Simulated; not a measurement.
# GaNb4Se8, a composed functional: a self-consistent calculation at fixed positions

Program: an electronic-structure code (development build), plane waves with its own PAW datasets. The cell is a known structure type with other elements put in, at an estimated volume. It was generated, and needn't be a real material.

## Input

Lengths are in Å, energies in eV and positions fractional. Keys for the starting density, mixing and convergence are left out.

```yaml
crystal:
  lattice:
    - [0.0, 5.223939, 5.223939]
    - [5.223939, 0.0, 5.223939]
    - [5.223939, 5.223939, 0.0]
  atoms:
    - { symbol: Ga, position: [0.0, 0.0, 0.0] }
    - { symbol: Nb, position: [0.60535, 0.60535, 0.60535] }
    - { symbol: Nb, position: [0.18395, 0.60535, 0.60535] }
    - { symbol: Nb, position: [0.60535, 0.60535, 0.18395] }
    - { symbol: Nb, position: [0.60535, 0.18395, 0.60535] }
    - { symbol: Se, position: [0.36717, 0.36717, 0.36717] }
    - { symbol: Se, position: [0.89849, 0.36717, 0.36717] }
    - { symbol: Se, position: [0.36717, 0.36717, 0.89849] }
    - { symbol: Se, position: [0.36717, 0.89849, 0.36717] }
    - { symbol: Se, position: [0.86705, 0.86705, 0.86705] }
    - { symbol: Se, position: [0.39885, 0.86705, 0.86705] }
    - { symbol: Se, position: [0.86705, 0.86705, 0.39885] }
    - { symbol: Se, position: [0.86705, 0.39885, 0.86705] }
kpoints:
  mp_grid: { grid: [3, 3, 3], shift: [0.0, 0.0, 0.0] }
magnetization:
  spin_polarized: false
scf:
  occupations: { method: gaussian, width: 0.1702 }
  lower_state_search: "off"
hamiltonian:
  pseudopotentials: { kind: paw }
  xc: { exchange: { pbe: 0.87, rpbe: 0.13 }, correlation: pbe }
basis:
  ecutwfc: 420
```

## Result

- Free energy: -65765.8863 eV per cell, -5058.9143 eV per atom (its zero depends on the PAW datasets)
- Energy extrapolated to zero smearing: -65765.8429 eV per cell
- Valence electrons: 193
- k-points at the start of the run: 4
- Spin: not polarised

Electrons near each atom are the smooth valence density's integral over a sphere (radii in Å: Ga 1.40, Nb 1.40, Se 1.40). The spheres may overlap, only waves up to 11 Å⁻¹ are summed, and the values aren't ionic charges.

| Atom | Electrons |
|---|---|
| Ga 1 | 12.20 |
| Nb 2 | 11.40 |
| Nb 3 | 11.40 |
| Nb 4 | 11.40 |
| Nb 5 | 11.40 |
| Se 6 | 15.23 |
| Se 7 | 15.23 |
| Se 8 | 15.23 |
| Se 9 | 15.23 |
| Se 10 | 15.15 |
| Se 11 | 15.15 |
| Se 12 | 15.15 |
| Se 13 | 15.15 |

Long-wave Fourier components of the smooth valence density, as its integral over the cell times exp(-iG·r), in electrons:

| h k l | d, Å | Re | Im |
|---|---|---|---|
| 0 0 1 | 6.032 | -9.73 | 10.0 |
| 0 1 0 | 6.032 | -9.73 | 10.0 |
| 1 0 0 | 6.032 | -9.73 | 10.0 |
| 1 1 1 | 6.032 | -9.73 | -10.0 |
| 0 1 1 | 5.224 | 10.3 | 0.00 |
| 1 0 1 | 5.224 | 10.3 | 0.00 |
| 1 1 0 | 5.224 | 10.3 | 0.00 |
| 0 1 -1 | 3.694 | 12.8 | 0.00 |
| 1 0 -1 | 3.694 | 12.8 | 0.00 |
| 1 1 2 | 3.694 | 12.8 | 0.00 |
| 1 2 1 | 3.694 | 12.8 | 0.00 |
| 1 -1 0 | 3.694 | 12.8 | 0.00 |
| 2 1 1 | 3.694 | 12.8 | 0.00 |
| 0 1 2 | 3.150 | 16.3 | 9.83 |

This state isn't known to be the ground state.
